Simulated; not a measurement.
# HgAg4SnRb2, r2SCAN: a self-consistent calculation at fixed positions

Program: an electronic-structure code (development build), plane waves with its own PAW datasets. The cell is a known structure type with other elements put in, at an estimated volume. It was generated, and needn't be a real material.

## Input

Lengths are in Å, energies in eV and positions fractional. Keys for the starting density, mixing and convergence are left out.

```yaml
crystal:
  lattice:
    - [-4.093969, 4.093969, 3.434059]
    - [4.093969, -4.093969, 3.434059]
    - [4.093969, 4.093969, -3.434059]
  atoms:
    - { symbol: Hg, position: [0.0, 0.0, 0.0] }
    - { symbol: Ag, position: [0.4297, 0.4297, 0.3422] }
    - { symbol: Ag, position: [0.5703, 0.9125, 0.0] }
    - { symbol: Ag, position: [0.0875, 0.0875, 0.6578] }
    - { symbol: Ag, position: [0.9125, 0.5703, 0.0] }
    - { symbol: Sn, position: [0.5, 0.5, 0.0] }
    - { symbol: Rb, position: [0.0, 0.5, 0.5] }
    - { symbol: Rb, position: [0.5, 0.0, 0.5] }
kpoints:
  mp_grid: { grid: [4, 4, 3], shift: [0.0, 0.0, 0.0] }
magnetization:
  spin_polarized: false
scf:
  occupations: { method: methfessel_paxton, width: 0.1091 }
  lower_state_search: "off"
hamiltonian:
  pseudopotentials: { kind: paw }
  xc: r2scan
basis:
  ecutwfc: 500
```

## Result

- Free energy: -56835.3852 eV per cell, -7104.4232 eV per atom (its zero depends on the PAW datasets)
- Energy extrapolated to zero smearing: -56835.3855 eV per cell
- Valence electrons: 128
- k-points at the start of the run: 17
- Spin: not polarised

Electrons near each atom are the smooth valence density's integral over a sphere (radii in Å: Hg 1.40, Ag 1.40, Sn 1.40, Rb 1.40). The spheres may overlap, only waves up to 11 Å⁻¹ are summed, and the values aren't ionic charges.

| Atom | Electrons |
|---|---|
| Hg 1 | 18.70 |
| Ag 2 | 18.09 |
| Ag 3 | 18.09 |
| Ag 4 | 18.09 |
| Ag 5 | 18.09 |
| Sn 6 | 12.37 |
| Rb 7 | 7.49 |
| Rb 8 | 7.49 |

Long-wave Fourier components of the smooth valence density, as its integral over the cell times exp(-iG·r), in electrons:

| h k l | d, Å | Re | Im |
|---|---|---|---|
| 1 -1 0 | 5.790 | 30.8 | 0.00 |
| 0 0 1 | 5.790 | 30.7 | 0.00 |
| 0 1 0 | 5.262 | 3.86 | 0.00 |
| 0 1 -1 | 5.262 | 3.84 | 0.00 |
| 1 0 0 | 5.262 | 3.86 | 0.00 |
| 1 0 -1 | 5.262 | 3.84 | 0.00 |
| 1 -1 1 | 4.094 | 3.62 | 0.00 |
| 1 -1 -1 | 4.094 | 3.62 | 0.00 |
| 1 1 -1 | 3.434 | -22.1 | 0.01 |
| 1 -2 0 | 3.231 | 5.39 | 39.1 |
| 1 -2 1 | 3.231 | 5.39 | 39.1 |
| 2 -1 0 | 3.231 | 5.39 | -39.1 |
| 0 1 1 | 3.231 | 5.39 | 39.1 |
| 0 1 -2 | 3.231 | 5.39 | 39.1 |

This state isn't known to be the ground state.
